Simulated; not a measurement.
# Li8O8Ni4F, r2SCAN: a self-consistent calculation at fixed positions

Program: an electronic-structure code (development build), plane waves with its own PAW datasets. The cell is a crystal's, with a point defect. It was generated, and needn't be a real material.

## Input

Lengths are in Å, energies in eV and positions fractional. Keys for the starting density, mixing and convergence are left out.

```yaml
crystal:
  lattice:
    - [0.005486, 5.800426, -0.028118]
    - [7.465866, 0.007015, -0.05352]
    - [1.899442, -1.425279, -4.752442]
  atoms:
    - { symbol: Li, position: [0.622249, 0.363026, 0.571044] }
    - { symbol: Li, position: [0.656886, 0.895697, 0.475716] }
    - { symbol: Li, position: [0.176777, 0.35322, 0.621759] }
    - { symbol: Li, position: [0.086575, 0.908732, 0.476063] }
    - { symbol: Li, position: [0.888692, 0.146112, 0.425982] }
    - { symbol: Li, position: [0.829851, 0.656821, 0.419192] }
    - { symbol: Li, position: [0.386504, 0.147864, 0.451031] }
    - { symbol: Li, position: [0.354492, 0.632354, 0.445262] }
    - { symbol: O, position: [0.19681, 0.066154, 0.733924] }
    - { symbol: O, position: [0.174094, 0.569882, 0.681185] }
    - { symbol: O, position: [0.700554, 0.065112, 0.762695] }
    - { symbol: O, position: [0.679864, 0.594088, 0.713489] }
    - { symbol: O, position: [0.347195, 0.385303, 0.325051] }
    - { symbol: O, position: [0.31409, 0.931865, 0.297783] }
    - { symbol: O, position: [0.796063, 0.403313, 0.275382] }
    - { symbol: O, position: [0.798705, 0.927607, 0.275817] }
    - { symbol: Ni, position: [0.929838, 0.975301, 0.967068] }
    - { symbol: Ni, position: [0.007947, 0.486369, 0.009298] }
    - { symbol: Ni, position: [0.533415, 0.976823, 0.02303] }
    - { symbol: Ni, position: [0.478234, 0.500526, 0.92517] }
    - { symbol: F, position: [0.793722, 0.794669, 0.887151] }
kpoints:
  mp_grid: { grid: [3, 3, 4], shift: [0.0, 0.5, 0.0] }
magnetization:
  spin_polarized: false
scf:
  occupations: { method: fermi_dirac, width: 0.0749 }
  lower_state_search: "off"
hamiltonian:
  pseudopotentials: { kind: paw }
  xc: r2scan
basis:
  ecutwfc: 500
```

## Result

- Free energy: -30380.3274 eV per cell, -1446.6823 eV per atom (its zero depends on the PAW datasets)
- Energy extrapolated to zero smearing: -30380.2717 eV per cell
- Valence electrons: 151
- k-points at the start of the run: 19
- Spin: not polarised

Electrons near each atom are the smooth valence density's integral over a sphere (radii in Å: Li 1.40, O 0.95, Ni 1.38, F 0.96). The spheres may overlap, only waves up to 11 Å⁻¹ are summed, and the values aren't ionic charges.

| Atom | Electrons |
|---|---|
| Li 1 | 3.95 |
| Li 2 | 5.71 |
| Li 3 | 3.90 |
| Li 4 | 4.42 |
| Li 5 | 3.74 |
| Li 6 | 3.66 |
| Li 7 | 4.44 |
| Li 8 | 3.91 |
| O 9 | 5.64 |
| O 10 | 5.74 |
| O 11 | 6.19 |
| O 12 | 5.72 |
| O 13 | 5.70 |
| O 14 | 5.64 |
| O 15 | 5.63 |
| O 16 | 6.02 |
| Ni 17 | 20.09 |
| Ni 18 | 17.41 |
| Ni 19 | 18.65 |
| Ni 20 | 18.04 |
| F 21 | 6.84 |

Long-wave Fourier components of the smooth valence density, as its integral over the cell times exp(-iG·r), in electrons:

| h k l | d, Å | Re | Im |
|---|---|---|---|
| 0 1 0 | 6.913 | 4.34 | 7.83 |
| 1 0 0 | 5.562 | -1.49 | 14.9 |
| 0 1 1 | 4.862 | -0.01 | 1.09 |
| 0 0 1 | 4.746 | 39.1 | 9.72 |
| 1 1 0 | 4.584 | -8.63 | 16.1 |
| 1 0 -1 | 4.255 | 4.24 | 14.8 |
| 1 -1 -1 | 4.124 | 3.20 | -3.40 |
| 1 -1 0 | 4.120 | 10.3 | 12.7 |
| 0 2 1 | 3.491 | 72.1 | 17.5 |
| 0 2 0 | 3.457 | 69.3 | 15.7 |
| 0 1 -1 | 3.365 | 7.65 | 13.0 |
| 1 1 1 | 3.325 | -12.5 | 16.9 |
| 1 1 -1 | 3.270 | -3.51 | 3.25 |
| 1 0 1 | 3.191 | 1.33 | 12.8 |

This state isn't known to be the ground state.
